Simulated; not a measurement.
# NZr, a composed functional: a self-consistent calculation at fixed positions

Program: an electronic-structure code (development build), plane waves with its own PAW datasets. The cell matches entry 1539488 of the Crystallography Open Database, at 0.997 times its volume per atom.

## Input

Lengths are in Å, energies in eV and positions fractional. Keys for the starting density, mixing and convergence are left out.

```yaml
crystal:
  lattice:
    - [0.0, 2.29730377, 2.29730377]
    - [2.29730377, 0.0, 2.29730377]
    - [2.29730377, 2.29730377, 0.0]
  atoms:
    - { symbol: "N", position: [0.0, 0.0, 0.0] }
    - { symbol: Zr, position: [0.5, 0.5, 0.5] }
kpoints:
  mp_grid: { grid: [7, 7, 7], shift: [0.0, 0.0, 0.0] }
magnetization:
  spin_polarized: false
scf:
  occupations: { method: cold, width: 0.0263 }
  lower_state_search: "off"
hamiltonian:
  pseudopotentials: { kind: paw }
  xc: { exchange: pbe, correlation: pbe }
basis:
  ecutwfc: 420
```

## Result

- Free energy: -4571.2939 eV per cell, -2285.6470 eV per atom (its zero depends on the PAW datasets)
- Energy extrapolated to zero smearing: -4571.2938 eV per cell
- Valence electrons: 17
- k-points at the start of the run: 20
- Spin: not polarised

Electrons near each atom are the smooth valence density's integral over a sphere (radii in Å: N 1.02, Zr 1.40). The spheres may overlap, only waves up to 11 Å⁻¹ are summed, and the values aren't ionic charges.

| Atom | Electrons |
|---|---|
| N 1 | 4.96 |
| Zr 2 | 10.34 |

Long-wave Fourier components of the smooth valence density, as its integral over the cell times exp(-iG·r), in electrons:

| h k l | d, Å | Re | Im |
|---|---|---|---|
| 0 0 1 | 2.653 | -2.00 | 0.00 |
| 0 1 0 | 2.653 | -2.00 | 0.00 |
| 1 0 0 | 2.653 | -2.00 | 0.00 |
| 1 1 1 | 2.653 | -2.00 | 0.00 |
| 0 1 1 | 2.297 | 6.68 | 0.00 |
| 1 0 1 | 2.297 | 6.68 | 0.00 |
| 1 1 0 | 2.297 | 6.68 | 0.00 |
| 0 1 -1 | 1.624 | 3.15 | 0.00 |
| 1 0 -1 | 1.624 | 3.15 | 0.00 |
| 1 1 2 | 1.624 | 3.15 | 0.00 |
| 1 2 1 | 1.624 | 3.15 | 0.00 |
| 1 -1 0 | 1.624 | 3.15 | 0.00 |
| 2 1 1 | 1.624 | 3.15 | 0.00 |
| 0 1 2 | 1.385 | -0.24 | 0.00 |

This state isn't known to be the ground state.
